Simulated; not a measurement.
# TlBiSe2, LDA with spin-orbit coupling: a self-consistent calculation at fixed positions

Program: an electronic-structure code (development build), plane waves with its own PAW datasets. The cell is a known structure type with other elements put in, at an estimated volume. It was generated, and needn't be a real material.

## Input

Lengths are in Å, energies in eV and positions fractional. Keys for the starting density, mixing and convergence are left out.

```yaml
crystal:
  lattice:
    - [2.136289, 3.700156, 0.0]
    - [-2.136289, 3.700156, 0.0]
    - [0.0, -2.466771, 7.58996]
  atoms:
    - { symbol: Tl, position: [0.5, 0.5, 0.5] }
    - { symbol: Bi, position: [0.0, 0.0, 0.0] }
    - { symbol: Se, position: [0.2624, 0.2624, 0.7872] }
    - { symbol: Se, position: [0.7376, 0.7376, 0.2128] }
kpoints:
  mp_grid: { grid: [5, 5, 3], shift: [0.5, 0.5, 0.0] }
magnetization:
  noncollinear: true
  spin_orbit: true
scf:
  occupations: { method: fermi_dirac, width: 0.1498 }
hamiltonian:
  pseudopotentials: { kind: paw_fr }
  xc: lda
basis:
  ecutwfc: 420
```

## Result

- Free energy: -34074.5152 eV per cell, -8518.6288 eV per atom (its zero depends on the PAW datasets)
- Energy extrapolated to zero smearing: -34074.4995 eV per cell
- Valence electrons: 60
- k-points at the start of the run: 24
- Spin: spinor wavefunctions, with every site's spin moment under 0.01 μB

Electrons near each atom are the smooth valence density's integral over a sphere (radii in Å: Tl 1.40, Bi 1.40, Se 1.40). The spheres may overlap, only waves up to 11 Å⁻¹ are summed, and the values aren't ionic charges.

| Atom | Electrons |
|---|---|
| Tl 1 | 11.16 |
| Bi 2 | 12.69 |
| Se 3 | 14.90 |
| Se 4 | 14.90 |

Long-wave Fourier components of the smooth valence density, as its integral over the cell times exp(-iG·r), in electrons:

| h k l | d, Å | Re | Im |
|---|---|---|---|
| 0 0 1 | 7.590 | 8.63 | 0.00 |
| 0 0 2 | 3.795 | -3.97 | 0.00 |
| 1 1 -1 | 3.652 | -0.77 | 0.00 |
| 0 1 0 | 3.652 | -0.77 | 0.00 |
| 1 0 0 | 3.652 | -0.77 | 0.00 |
| 0 1 -1 | 3.519 | -6.45 | 0.00 |
| 1 0 -1 | 3.519 | -6.45 | 0.00 |
| 1 1 0 | 3.519 | -6.46 | 0.00 |
| 0 1 1 | 3.102 | 36.4 | 0.00 |
| 1 0 1 | 3.102 | 36.4 | 0.00 |
| 1 1 -2 | 3.102 | 36.4 | 0.00 |
| 0 1 -2 | 2.872 | -7.10 | 0.00 |
| 1 0 -2 | 2.872 | -7.10 | 0.00 |
| 1 1 1 | 2.872 | -7.11 | 0.00 |

This state isn't known to be the ground state.
